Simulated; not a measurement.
# PdZn, a composed functional: a self-consistent calculation at fixed positions

Program: an electronic-structure code (development build), plane waves with its own PAW datasets. The cell is a known structure type with other elements put in, at an estimated volume. It was generated, and needn't be a real material.

## Input

Lengths are in Å, energies in eV and positions fractional. Keys for the starting density, mixing and convergence are left out.

```yaml
crystal:
  lattice:
    - [2.829599, 0.0, 0.0]
    - [0.0, 2.829599, 0.0]
    - [0.0, 0.0, 3.46784]
  atoms:
    - { symbol: Pd, position: [0.0, 0.0, 0.0] }
    - { symbol: Zn, position: [0.5, 0.5, 0.5] }
kpoints:
  mp_grid: { grid: [6, 6, 5], shift: [0.5, 0.5, 0.0] }
magnetization:
  spin_polarized: false
scf:
  occupations: { method: fermi_dirac }
  lower_state_search: "off"
hamiltonian:
  pseudopotentials: { kind: paw }
  xc: { exchange: { slater: 0.44, rpbe: 0.56 }, correlation: pbe }
basis:
  ecutwfc: 420
```

## Result

- Free energy: -10174.6216 eV per cell, -5087.3108 eV per atom (its zero depends on the PAW datasets)
- Energy extrapolated to zero smearing: -10174.6103 eV per cell
- Valence electrons: 30
- k-points at the start of the run: 18
- Spin: not polarised

Electrons near each atom are the smooth valence density's integral over a sphere (radii in Å: Pd 1.40, Zn 1.40). The spheres may overlap, only waves up to 11 Å⁻¹ are summed, and the values aren't ionic charges.

| Atom | Electrons |
|---|---|
| Pd 1 | 17.48 |
| Zn 2 | 11.44 |

Long-wave Fourier components of the smooth valence density, as its integral over the cell times exp(-iG·r), in electrons:

| h k l | d, Å | Re | Im |
|---|---|---|---|
| 0 0 1 | 3.468 | 3.84 | 0.00 |
| 0 1 0 | 2.830 | 2.93 | 0.00 |
| 1 0 0 | 2.830 | 2.93 | 0.00 |
| 0 1 1 | 2.192 | 15.2 | 0.00 |
| 0 1 -1 | 2.192 | 15.2 | 0.00 |
| 1 0 1 | 2.192 | 15.2 | 0.00 |
| 1 0 -1 | 2.192 | 15.2 | 0.00 |
| 1 1 0 | 2.001 | 13.7 | 0.00 |
| 1 -1 0 | 2.001 | 13.7 | 0.00 |
| 0 0 2 | 1.734 | 11.4 | 0.00 |
| 1 1 1 | 1.733 | 0.18 | 0.00 |
| 1 1 -1 | 1.733 | 0.18 | 0.00 |
| 1 -1 1 | 1.733 | 0.18 | 0.00 |
| 1 -1 -1 | 1.733 | 0.18 | 0.00 |

This state isn't known to be the ground state.
